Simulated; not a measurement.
# K2Al2Si2O8, r2SCAN: a self-consistent calculation at fixed positions

Program: an electronic-structure code (development build), plane waves with its own PAW datasets. The cell is strained, with displaced atoms. It was generated, and needn't be a real material.

## Input

Lengths are in Å, energies in eV and positions fractional. Keys for the starting density, mixing and convergence are left out.

```yaml
crystal:
  lattice:
    - [2.598003, 4.526163, -0.115559]
    - [-2.559061, 4.50368, -0.187256]
    - [0.121038, -0.295147, 8.861482]
  atoms:
    - { symbol: K, position: [5.9e-05, 0.995498, 0.248596] }
    - { symbol: K, position: [0.99555, 0.97188, 0.751993] }
    - { symbol: Al, position: [0.33087, 0.335652, 0.063727] }
    - { symbol: Al, position: [0.655027, 0.68802, 0.558414] }
    - { symbol: Si, position: [0.325902, 0.332077, 0.436163] }
    - { symbol: Si, position: [0.657069, 0.675064, 0.944467] }
    - { symbol: O, position: [0.613405, 0.40135, 0.997896] }
    - { symbol: O, position: [0.992765, 0.617642, 0.005635] }
    - { symbol: O, position: [0.405418, 0.983433, 0.998472] }
    - { symbol: O, position: [0.024729, 0.59517, 0.496199] }
    - { symbol: O, position: [0.586312, 0.408316, 0.504271] }
    - { symbol: O, position: [0.38635, 0.011401, 0.489665] }
    - { symbol: O, position: [0.327884, 0.330503, 0.259962] }
    - { symbol: O, position: [0.654206, 0.685568, 0.760833] }
kpoints:
  mp_grid: { grid: [4, 4, 2], shift: [0.5, 0.5, 0.5] }
magnetization:
  spin_polarized: false
scf:
  occupations: { method: fermi_dirac, width: 0.0122 }
  lower_state_search: "off"
hamiltonian:
  pseudopotentials: { kind: paw }
  xc: r2scan
basis:
  ecutwfc: 500
```

## Result

- Free energy: -10013.1785 eV per cell, -715.2270 eV per atom (its zero depends on the PAW datasets)
- Energy extrapolated to zero smearing: -10013.1785 eV per cell
- Valence electrons: 80
- k-points at the start of the run: 16
- Spin: not polarised

Electrons near each atom are the smooth valence density's integral over a sphere (radii in Å: K 1.40, Al 1.40, Si 1.40, O 0.95). The spheres may overlap, only waves up to 11 Å⁻¹ are summed, and the values aren't ionic charges.

| Atom | Electrons |
|---|---|
| K 1 | 7.82 |
| K 2 | 7.82 |
| Al 3 | 4.57 |
| Al 4 | 4.52 |
| Si 5 | 7.73 |
| Si 6 | 7.38 |
| O 7 | 5.89 |
| O 8 | 5.91 |
| O 9 | 6.03 |
| O 10 | 5.97 |
| O 11 | 5.93 |
| O 12 | 5.96 |
| O 13 | 6.00 |
| O 14 | 5.92 |

Long-wave Fourier components of the smooth valence density, as the integral over the cell of the density times exp(-iG·r), in electrons:

| h k l | d, Å | Re | Im |
|---|---|---|---|
| 0 0 1 | 8.844 | 0.23 | -0.65 |
| 1 1 0 | 4.507 | -1.88 | 1.60 |
| 1 0 0 | 4.495 | -2.24 | -1.15 |
| 0 1 0 | 4.456 | -1.30 | 2.50 |
| 0 0 2 | 4.422 | 13.2 | 2.97 |
| 1 1 -1 | 4.129 | -9.51 | -3.52 |
| 0 1 -1 | 4.074 | 12.7 | 2.79 |
| 1 0 -1 | 4.021 | 11.4 | 4.79 |
| 1 0 1 | 3.993 | -11.0 | 3.13 |
| 1 1 1 | 3.911 | 9.49 | -2.03 |
| 0 1 1 | 3.891 | -10.9 | 3.27 |
| 1 1 -2 | 3.268 | -12.4 | 0.40 |
| 0 1 -2 | 3.233 | -13.4 | -0.53 |
| 1 0 -2 | 3.167 | -13.1 | 0.90 |

This state isn't known to be the ground state.
